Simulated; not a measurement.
# Ba2V4O8, a composed functional: a self-consistent calculation at fixed positions

Program: an electronic-structure code (development build), plane waves with its own PAW datasets. The cell is a known structure type with other elements put in, at an estimated volume. It was generated, and needn't be a real material.

## Input

Lengths are in Å, energies in eV and positions fractional. Keys for the starting density, mixing and convergence are left out.

```yaml
crystal:
  lattice:
    - [2.59808624, 4.50001347, 0.0]
    - [-2.59808624, 4.50001347, 0.0]
    - [0.0, 0.0, 8.75008955]
  atoms:
    - { symbol: Ba, position: [0.0, 0.0, 0.25] }
    - { symbol: Ba, position: [0.0, 0.0, 0.75] }
    - { symbol: V, position: [0.3333, 0.3334, 0.051] }
    - { symbol: V, position: [0.6666, 0.6667, 0.551] }
    - { symbol: V, position: [0.3333, 0.3334, 0.449] }
    - { symbol: V, position: [0.6667, 0.6667, 0.949] }
    - { symbol: O, position: [0.3333, 0.3334, 0.25] }
    - { symbol: O, position: [0.6666, 0.6667, 0.75] }
    - { symbol: O, position: [0.343, 0.657, 0.0] }
    - { symbol: O, position: [0.343, 0.0, 0.5] }
    - { symbol: O, position: [0.0, 0.343, 0.0] }
    - { symbol: O, position: [0.657, 0.343, 0.5] }
    - { symbol: O, position: [0.657, 0.0, 0.0] }
    - { symbol: O, position: [0.0, 0.657, 0.5] }
kpoints:
  mp_grid: { grid: [4, 4, 2], shift: [0.0, 0.0, 0.5] }
magnetization:
  spin_polarized: false
scf:
  occupations: { method: fermi_dirac }
  lower_state_search: "off"
hamiltonian:
  pseudopotentials: { kind: paw }
  xc: { exchange: { b88: 0.7, rpbe: 0.3 }, correlation: lyp }
basis:
  ecutwfc: 420
```

## Result

- Free energy: -28170.5442 eV per cell, -2012.1817 eV per atom (its zero depends on the PAW datasets)
- Energy extrapolated to zero smearing: -28170.3289 eV per cell
- Valence electrons: 120
- k-points at the start of the run: 16
- Spin: not polarised

Electrons near each atom are the smooth valence density's integral over a sphere (radii in Å: Ba 1.40, V 1.40, O 0.95). The spheres may overlap, only waves up to 11 Å⁻¹ are summed, and the values aren't ionic charges.

| Atom | Electrons |
|---|---|
| Ba 1 | 7.40 |
| Ba 2 | 7.40 |
| V 3 | 14.44 |
| V 4 | 14.44 |
| V 5 | 14.44 |
| V 6 | 14.44 |
| O 7 | 5.87 |
| O 8 | 5.87 |
| O 9 | 5.85 |
| O 10 | 5.85 |
| O 11 | 5.85 |
| O 12 | 5.85 |
| O 13 | 5.85 |
| O 14 | 5.85 |

Long-wave Fourier components of the smooth valence density, as its integral over the cell times exp(-iG·r), in electrons:

| h k l | d, Å | Re | Im |
|---|---|---|---|
| 0 1 0 | 4.500 | -15.3 | 0.01 |
| 1 0 0 | 4.500 | -15.3 | 0.00 |
| 1 1 0 | 4.500 | -15.3 | 0.00 |
| 0 0 2 | 4.375 | 42.6 | 0.00 |
| 0 1 1 | 4.002 | -19.7 | 0.01 |
| 0 1 -1 | 4.002 | 19.7 | -0.01 |
| 1 0 1 | 4.002 | -19.7 | 0.00 |
| 1 0 -1 | 4.002 | 19.7 | 0.01 |
| 1 1 1 | 4.002 | 19.7 | 0.00 |
| 1 1 -1 | 4.002 | -19.7 | 0.00 |
| 0 1 2 | 3.137 | -17.5 | 0.00 |
| 0 1 -2 | 3.137 | -17.5 | 0.00 |
| 1 0 2 | 3.137 | -17.5 | 0.00 |
| 1 0 -2 | 3.137 | -17.5 | 0.00 |

This state isn't known to be the ground state.
